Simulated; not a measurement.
# Ni4Sb4S4, a composed functional: a self-consistent calculation at fixed positions

Program: an electronic-structure code (development build), plane waves with its own PAW datasets. The cell matches entry 9012259 of the Crystallography Open Database, at 1.023 times its volume per atom.

## Input

Lengths are in Å, energies in eV and positions fractional. Keys for the starting density, mixing and convergence are left out.

```yaml
crystal:
  lattice:
    - [5.97966712, 0.0, 0.0]
    - [0.0, 5.97966712, 0.0]
    - [0.0, 0.0, 5.97966712]
  atoms:
    - { symbol: Ni, position: [0.98123, 0.98123, 0.98123] }
    - { symbol: Ni, position: [0.51877, 0.01877, 0.48123] }
    - { symbol: Ni, position: [0.48123, 0.51877, 0.01877] }
    - { symbol: Ni, position: [0.01877, 0.48123, 0.51877] }
    - { symbol: Sb, position: [0.62674, 0.62674, 0.62674] }
    - { symbol: Sb, position: [0.87326, 0.37326, 0.12674] }
    - { symbol: Sb, position: [0.12674, 0.87326, 0.37326] }
    - { symbol: Sb, position: [0.37326, 0.12674, 0.87326] }
    - { symbol: S, position: [0.38118, 0.38118, 0.38118] }
    - { symbol: S, position: [0.11882, 0.61882, 0.88118] }
    - { symbol: S, position: [0.88118, 0.11882, 0.61882] }
    - { symbol: S, position: [0.61882, 0.88118, 0.11882] }
kpoints:
  mp_grid: { grid: [3, 3, 3], shift: [0.5, 0.5, 0.5] }
magnetization:
  spin_polarized: false
scf:
  occupations: { method: fermi_dirac }
  lower_state_search: "off"
hamiltonian:
  pseudopotentials: { kind: paw }
  xc: { exchange: { b88: 0.3, pbe: 0.7 }, correlation: pbe }
basis:
  ecutwfc: 420
```

## Result

- Free energy: -52947.7042 eV per cell, -4412.3087 eV per atom (its zero depends on the PAW datasets)
- Energy extrapolated to zero smearing: -52947.5875 eV per cell
- Valence electrons: 156
- k-points at the start of the run: 4
- Spin: not polarised

Electrons near each atom are the smooth valence density's integral over a sphere (radii in Å: Ni 1.38, Sb 1.40, S 1.32). The spheres may overlap, only waves up to 11 Å⁻¹ are summed, and the values aren't ionic charges.

| Atom | Electrons |
|---|---|
| Ni 1 | 17.81 |
| Ni 2 | 17.81 |
| Ni 3 | 17.81 |
| Ni 4 | 17.81 |
| Sb 5 | 13.12 |
| Sb 6 | 13.12 |
| Sb 7 | 13.12 |
| Sb 8 | 13.12 |
| S 9 | 5.37 |
| S 10 | 5.37 |
| S 11 | 5.37 |
| S 12 | 5.37 |

Long-wave Fourier components of the smooth valence density, as its integral over the cell times exp(-iG·r), in electrons:

| h k l | d, Å | Re | Im |
|---|---|---|---|
| 0 1 1 | 4.228 | 0.00 | -7.17 |
| 0 1 -1 | 4.228 | 0.00 | -7.17 |
| 1 0 1 | 4.228 | 0.00 | -7.17 |
| 1 0 -1 | 4.228 | 0.00 | 7.17 |
| 1 1 0 | 4.228 | 0.00 | -7.17 |
| 1 -1 0 | 4.228 | 0.00 | -7.17 |
| 1 1 1 | 3.452 | 38.3 | -10.4 |
| 1 1 -1 | 3.452 | 38.3 | 10.4 |
| 1 -1 1 | 3.452 | 38.3 | 10.4 |
| 1 -1 -1 | 3.452 | 38.3 | -10.4 |
| 0 0 2 | 2.990 | 53.0 | 0.00 |
| 0 2 0 | 2.990 | 53.0 | 0.00 |
| 2 0 0 | 2.990 | 53.0 | 0.00 |
| 0 1 2 | 2.674 | 0.00 | 27.9 |

This state isn't known to be the ground state.
